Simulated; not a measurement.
# LuHg8Fe4, a composed functional: a self-consistent calculation at fixed positions

Program: an electronic-structure code (development build), plane waves with its own PAW datasets. The cell is a known structure type with other elements put in, then strained and with its atoms displaced. It was generated, and needn't be a real material.

## Input

Lengths are in Å, energies in eV and positions fractional. Keys for the starting density, mixing and convergence are left out.

```yaml
crystal:
  lattice:
    - [0.092067, 0.01612, 5.685919]
    - [4.807972, -4.828486, 2.908648]
    - [4.787047, 4.899628, -2.749386]
  atoms:
    - { symbol: Lu, position: [0.929987, 0.077618, 0.032911] }
    - { symbol: Hg, position: [0.528998, 0.748868, 0.778831] }
    - { symbol: Hg, position: [0.305387, 0.22226, 0.79184] }
    - { symbol: Hg, position: [0.512758, 0.246596, 0.2732] }
    - { symbol: Hg, position: [0.709042, 0.785836, 0.250518] }
    - { symbol: Hg, position: [0.012079, 0.397004, 0.352138] }
    - { symbol: Hg, position: [0.350537, 0.644067, 0.322691] }
    - { symbol: Hg, position: [0.991598, 0.629412, 0.631755] }
    - { symbol: Hg, position: [0.690622, 0.335202, 0.669384] }
    - { symbol: Fe, position: [0.599044, 0.979975, 0.553566] }
    - { symbol: Fe, position: [0.487588, 0.515799, 0.932739] }
    - { symbol: Fe, position: [0.947222, 0.006455, 0.507813] }
    - { symbol: Fe, position: [0.04026, 0.469467, 0.981638] }
kpoints:
  mp_grid: { grid: [4, 3, 3], shift: [0.5, 0.0, 0.5] }
magnetization:
  spin_polarized: false
scf:
  occupations: { method: methfessel_paxton, width: 0.038 }
  lower_state_search: "off"
hamiltonian:
  pseudopotentials: { kind: paw }
  xc:
    exchange: { pbe: { weight: 1.0, kappa: 1.185, mu: 0.2336 } }
    correlation: lda
basis:
  ecutwfc: 420
```

## Result

- Free energy: -144429.8357 eV per cell, -11109.9874 eV per atom (its zero depends on the PAW datasets)
- Energy extrapolated to zero smearing: -144429.8353 eV per cell
- Valence electrons: 249
- k-points at the start of the run: 18
- Spin: not polarised

Electrons near each atom are the smooth valence density's integral over a sphere (radii in Å: Lu 1.40, Hg 1.40, Fe 1.40). The spheres may overlap, only waves up to 11 Å⁻¹ are summed, and the values aren't ionic charges.

| Atom | Electrons |
|---|---|
| Lu 1 | 22.65 |
| Hg 2 | 18.78 |
| Hg 3 | 18.77 |
| Hg 4 | 18.78 |
| Hg 5 | 18.75 |
| Hg 6 | 18.80 |
| Hg 7 | 18.65 |
| Hg 8 | 18.83 |
| Hg 9 | 18.82 |
| Fe 10 | 15.65 |
| Fe 11 | 15.64 |
| Fe 12 | 15.59 |
| Fe 13 | 15.46 |

Long-wave Fourier components of the smooth valence density, as its integral over the cell times exp(-iG·r), in electrons:

| h k l | d, Å | Re | Im |
|---|---|---|---|
| 0 0 1 | 6.885 | -12.8 | 6.54 |
| 0 1 0 | 6.786 | -19.5 | -10.1 |
| 1 1 0 | 4.961 | -5.69 | 13.2 |
| 1 0 0 | 4.921 | -4.96 | 23.6 |
| 1 1 -1 | 4.898 | 0.31 | -11.8 |
| 0 1 -1 | 4.872 | -14.1 | -8.84 |
| 1 0 -1 | 4.821 | -1.00 | -3.37 |
| 0 1 1 | 4.795 | -6.86 | -15.2 |
| 1 0 1 | 3.497 | 3.07 | -20.2 |
| 1 1 1 | 3.497 | 24.0 | -18.8 |
| 1 2 0 | 3.463 | 28.0 | -2.13 |
| 1 2 -1 | 3.455 | 11.3 | 3.21 |
| 0 0 2 | 3.443 | -14.3 | 10.5 |
| 1 1 -2 | 3.432 | 14.0 | 12.6 |

This state isn't known to be the ground state.
